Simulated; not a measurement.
# Li2Nb2O6, PBE: a self-consistent calculation at fixed positions

Program: an electronic-structure code (development build), plane waves with its own PAW datasets. The cell is disordered. It was generated, and needn't be a real material.

## Input

Lengths are in Å, energies in eV and positions fractional. Keys for the starting density, mixing and convergence are left out.

```yaml
crystal:
  lattice:
    - [4.521429, -1.302231, 0.445645]
    - [-0.118952, 4.556435, 0.349174]
    - [0.478582, -0.555157, 5.539912]
  atoms:
    - { symbol: Li, position: [0.917348, 0.919261, 0.501865] }
    - { symbol: Li, position: [0.87373, 0.260967, 0.861619] }
    - { symbol: Nb, position: [0.523776, 0.655411, 0.923048] }
    - { symbol: Nb, position: [0.294174, 0.538459, 0.458252] }
    - { symbol: O, position: [0.864699, 0.525774, 0.181327] }
    - { symbol: O, position: [0.398012, 0.069035, 0.458984] }
    - { symbol: O, position: [0.158837, 0.862237, 0.151561] }
    - { symbol: O, position: [0.140604, 0.232118, 0.133588] }
    - { symbol: O, position: [0.520089, 0.241033, 0.170317] }
    - { symbol: O, position: [0.74511, 0.010115, 0.198643] }
kpoints:
  mp_grid: { grid: [4, 4, 4], shift: [0.5, 0.0, 0.0] }
magnetization:
  spin_polarized: false
scf:
  occupations: { method: fermi_dirac }
  lower_state_search: "off"
hamiltonian:
  pseudopotentials: { kind: paw }
  xc: pbe
basis:
  ecutwfc: 420
```

## Result

- Free energy: -12898.3444 eV per cell, -1289.8344 eV per atom (its zero depends on the PAW datasets)
- Energy extrapolated to zero smearing: -12898.2285 eV per cell
- Valence electrons: 68
- k-points at the start of the run: 32
- Spin: not polarised

Electrons near each atom are the smooth valence density's integral over a sphere (radii in Å: Li 1.40, Nb 1.40, O 0.95). The spheres may overlap, only waves up to 11 Å⁻¹ are summed, and the values aren't ionic charges.

| Atom | Electrons |
|---|---|
| Li 1 | 3.15 |
| Li 2 | 3.21 |
| Nb 3 | 11.06 |
| Nb 4 | 11.02 |
| O 5 | 5.46 |
| O 6 | 5.50 |
| O 7 | 5.50 |
| O 8 | 5.49 |
| O 9 | 5.55 |
| O 10 | 5.49 |

Long-wave Fourier components of the smooth valence density, as its integral over the cell times exp(-iG·r), in electrons:

| h k l | d, Å | Re | Im |
|---|---|---|---|
| 0 0 1 | 5.468 | 6.33 | -20.6 |
| 1 0 0 | 4.425 | -8.05 | -6.51 |
| 0 1 0 | 4.369 | -3.35 | 0.80 |
| 1 0 1 | 3.845 | -1.60 | 5.94 |
| 1 -1 0 | 3.698 | 2.76 | 5.24 |
| 0 1 1 | 3.475 | -6.52 | -4.13 |
| 0 1 -1 | 3.355 | 4.63 | 4.98 |
| 1 -1 1 | 3.284 | -3.77 | 2.50 |
| 1 0 -1 | 3.140 | 2.56 | 12.0 |
| 1 -1 -1 | 2.881 | 9.82 | -3.30 |
| 0 0 2 | 2.734 | 3.85 | -5.34 |
| 1 1 0 | 2.734 | 2.13 | 1.03 |
| 1 1 1 | 2.605 | 9.07 | -7.40 |
| 1 0 2 | 2.573 | -5.47 | -17.7 |

This state isn't known to be the ground state.
